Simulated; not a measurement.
# La4Bi4, r2SCAN: a self-consistent calculation at fixed positions

Program: an electronic-structure code (development build), plane waves with its own PAW datasets. The cell is a known structure type with other elements put in, at an estimated volume, with no exact symmetry. It was generated, and needn't be a real material.

## Input

Lengths are in Å, energies in eV and positions fractional. Keys for the starting density, mixing and convergence are left out.

```yaml
crystal:
  lattice:
    - [-3.27252534, 0.03916255, 3.21190055]
    - [3.26412587, -6.47608287, 3.12517697]
    - [3.54014963, 6.83043074, 3.55784895]
  atoms:
    - { symbol: La, position: [0.035412, 0.982755, 0.971062] }
    - { symbol: La, position: [0.961795, 0.494022, 0.513109] }
    - { symbol: La, position: [0.492934, 0.011494, 0.497022] }
    - { symbol: La, position: [0.537888, 0.49499, 0.991958] }
    - { symbol: Bi, position: [0.004635, 0.219537, 0.742701] }
    - { symbol: Bi, position: [0.017933, 0.719041, 0.243317] }
    - { symbol: Bi, position: [0.516067, 0.213944, 0.248074] }
    - { symbol: Bi, position: [0.55583, 0.735364, 0.74014] }
kpoints:
  mp_grid: { grid: [4, 3, 3], shift: [0.5, 0.0, 0.5] }
magnetization:
  spin_polarized: false
scf:
  occupations: { method: fermi_dirac, width: 0.031 }
  lower_state_search: "off"
hamiltonian:
  pseudopotentials: { kind: paw }
  xc: r2scan
basis:
  ecutwfc: 500
```

## Result

- Free energy: -74712.3727 eV per cell, -9339.0466 eV per atom (its zero depends on the PAW datasets)
- Energy extrapolated to zero smearing: -74712.3726 eV per cell
- Valence electrons: 104
- k-points at the start of the run: 18
- Spin: not polarised

Electrons near each atom are the smooth valence density's integral over a sphere (radii in Å: La 1.40, Bi 1.40). The spheres may overlap, only waves up to 11 Å⁻¹ are summed, and the values aren't ionic charges.

| Atom | Electrons |
|---|---|
| La 1 | 8.15 |
| La 2 | 8.17 |
| La 3 | 8.18 |
| La 4 | 8.13 |
| Bi 5 | 13.14 |
| Bi 6 | 13.05 |
| Bi 7 | 13.07 |
| Bi 8 | 13.15 |

Long-wave Fourier components of the smooth valence density, as its integral over the cell times exp(-iG·r), in electrons:

| h k l | d, Å | Re | Im |
|---|---|---|---|
| 0 0 1 | 8.024 | -0.87 | 2.63 |
| 0 1 0 | 7.474 | 1.68 | -0.02 |
| 0 1 -1 | 6.639 | -0.07 | 0.64 |
| 0 1 1 | 4.758 | -0.45 | 2.41 |
| 1 0 0 | 4.584 | 0.51 | 4.84 |
| 0 1 -2 | 4.133 | -2.44 | -3.24 |
| 0 0 2 | 4.012 | -18.3 | -1.40 |
| 1 0 -1 | 3.990 | 3.89 | -3.27 |
| 1 0 1 | 3.971 | -2.75 | 0.72 |
| 1 -1 0 | 3.952 | -0.14 | -5.50 |
| 0 2 -1 | 3.903 | 3.32 | 1.27 |
| 1 1 0 | 3.864 | -3.02 | -2.90 |
| 1 -1 1 | 3.804 | -16.2 | 10.6 |
| 1 1 -1 | 3.741 | -17.7 | -0.86 |

This state isn't known to be the ground state.
